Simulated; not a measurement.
# Mo4B4, r2SCAN: a self-consistent calculation at fixed positions

Program: an electronic-structure code (development build), plane waves with its own PAW datasets. The cell is strained, with displaced atoms. It was generated, and needn't be a real material.

## Input

Lengths are in Å, energies in eV and positions fractional. Keys for the starting density, mixing and convergence are left out.

```yaml
crystal:
  lattice:
    - [-0.093631, 3.065301, -0.031473]
    - [3.065533, -0.093631, 0.05809]
    - [1.32721, 1.571842, -8.408815]
  atoms:
    - { symbol: Mo, position: [0.183055, 0.169788, 0.609158] }
    - { symbol: Mo, position: [0.925538, 0.424733, 0.09424] }
    - { symbol: Mo, position: [0.543332, 0.050834, 0.917824] }
    - { symbol: Mo, position: [0.744787, 0.827593, 0.391602] }
    - { symbol: B, position: [0.339687, 0.375276, 0.298832] }
    - { symbol: B, position: [0.092644, 0.617676, 0.800087] }
    - { symbol: B, position: [0.452775, 0.916858, 0.206604] }
    - { symbol: B, position: [0.593107, 0.666431, 0.703799] }
kpoints:
  mp_grid: { grid: [6, 6, 2], shift: [0.0, 0.5, 0.0] }
magnetization:
  spin_polarized: false
scf:
  occupations: { method: fermi_dirac }
  lower_state_search: "off"
hamiltonian:
  pseudopotentials: { kind: paw }
  xc: r2scan
basis:
  ecutwfc: 500
```

## Result

- Free energy: -20498.1844 eV per cell, -2562.2731 eV per atom (its zero depends on the PAW datasets)
- Energy extrapolated to zero smearing: -20498.1435 eV per cell
- Valence electrons: 68
- k-points at the start of the run: 36
- Spin: not polarised

Electrons near each atom are the smooth valence density's integral over a sphere (radii in Å: Mo 1.40, B 1.15). The spheres may overlap, only waves up to 11 Å⁻¹ are summed, and the values aren't ionic charges.

| Atom | Electrons |
|---|---|
| Mo 1 | 13.18 |
| Mo 2 | 13.38 |
| Mo 3 | 13.24 |
| Mo 4 | 13.31 |
| B 5 | 3.55 |
| B 6 | 3.56 |
| B 7 | 3.77 |
| B 8 | 3.53 |

Long-wave Fourier components of the smooth valence density, as the integral over the cell of the density times exp(-iG·r), in electrons:

| h k l | d, Å | Re | Im |
|---|---|---|---|
| 0 0 1 | 8.416 | 1.88 | -0.81 |
| 0 0 2 | 4.208 | 6.41 | -0.52 |
| 0 1 0 | 3.030 | 6.43 | -4.06 |
| 1 0 1 | 3.021 | 6.47 | 0.65 |
| 1 0 0 | 3.001 | 0.18 | 4.71 |
| 0 1 1 | 2.991 | 0.94 | 0.97 |
| 0 0 3 | 2.805 | 5.46 | 0.17 |
| 0 1 -1 | 2.729 | -9.09 | -9.40 |
| 1 0 2 | 2.708 | -9.49 | -9.58 |
| 1 0 -1 | 2.666 | -9.88 | 6.47 |
| 0 1 2 | 2.646 | -8.45 | 6.20 |
| 0 1 -2 | 2.307 | 12.3 | -10.9 |
| 1 0 3 | 2.286 | 9.69 | -8.64 |
| 1 0 -2 | 2.244 | 8.72 | 12.6 |

This state isn't known to be the ground state.
